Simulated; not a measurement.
# P2Co2Nb8, PBE: a self-consistent calculation at fixed positions

Program: an electronic-structure code (development build), plane waves with its own PAW datasets. The cell matches entry 1533943 of the Crystallography Open Database, at 1.008 times its volume per atom.

## Input

Lengths are in Å, energies in eV and positions fractional. Keys for the starting density, mixing and convergence are left out.

```yaml
crystal:
  lattice:
    - [6.133995, 0.0, 0.0]
    - [0.0, 6.133995, 0.0]
    - [0.0, 0.0, 5.009061]
  atoms:
    - { symbol: P, position: [0.5, 0.5, 0.25] }
    - { symbol: P, position: [0.5, 0.5, 0.75] }
    - { symbol: Co, position: [0.0, 0.0, 0.25] }
    - { symbol: Co, position: [0.0, 0.0, 0.75] }
    - { symbol: Nb, position: [0.162, 0.662, 0.0] }
    - { symbol: Nb, position: [0.338, 0.162, 0.0] }
    - { symbol: Nb, position: [0.838, 0.338, 0.0] }
    - { symbol: Nb, position: [0.662, 0.838, 0.0] }
    - { symbol: Nb, position: [0.162, 0.338, 0.5] }
    - { symbol: Nb, position: [0.338, 0.838, 0.5] }
    - { symbol: Nb, position: [0.838, 0.662, 0.5] }
    - { symbol: Nb, position: [0.662, 0.162, 0.5] }
kpoints:
  mp_grid: { grid: [3, 3, 4], shift: [0.5, 0.5, 0.5] }
magnetization:
  spin_polarized: false
scf:
  occupations: { method: fermi_dirac }
  lower_state_search: "off"
hamiltonian:
  pseudopotentials: { kind: paw }
  xc: pbe
basis:
  ecutwfc: 420
```

## Result

- Free energy: -48187.6450 eV per cell, -4015.6371 eV per atom (its zero depends on the PAW datasets)
- Energy extrapolated to zero smearing: -48187.4520 eV per cell
- Valence electrons: 148
- k-points at the start of the run: 6
- Spin: not polarised

Electrons near each atom are the smooth valence density's integral over a sphere (radii in Å: P 1.39, Co 1.39, Nb 1.40). The spheres may overlap, only waves up to 11 Å⁻¹ are summed, and the values aren't ionic charges.

| Atom | Electrons |
|---|---|
| P 1 | 5.19 |
| P 2 | 5.19 |
| Co 3 | 17.25 |
| Co 4 | 17.25 |
| Nb 5 | 11.44 |
| Nb 6 | 11.44 |
| Nb 7 | 11.44 |
| Nb 8 | 11.44 |
| Nb 9 | 11.44 |
| Nb 10 | 11.44 |
| Nb 11 | 11.44 |
| Nb 12 | 11.44 |

Long-wave Fourier components of the smooth valence density, as its integral over the cell times exp(-iG·r), in electrons:

| h k l | d, Å | Re | Im |
|---|---|---|---|
| 0 1 0 | 6.134 | 23.7 | 0.00 |
| 1 0 0 | 6.134 | 23.7 | 0.00 |
| 1 1 0 | 4.337 | 14.7 | 0.00 |
| 1 -1 0 | 4.337 | 14.7 | 0.00 |
| 0 2 0 | 3.067 | 4.20 | 0.00 |
| 2 0 0 | 3.067 | 4.20 | 0.00 |
| 1 2 0 | 2.743 | 21.2 | 0.00 |
| 1 -2 0 | 2.743 | 21.2 | 0.00 |
| 2 1 0 | 2.743 | 21.2 | 0.00 |
| 2 -1 0 | 2.743 | 21.2 | 0.00 |
| 0 0 2 | 2.505 | 17.9 | 0.00 |
| 1 2 1 | 2.406 | -30.7 | 0.00 |
| 1 2 -1 | 2.406 | -30.7 | 0.00 |
| 1 -2 1 | 2.406 | 30.7 | 0.00 |

This state isn't known to be the ground state.
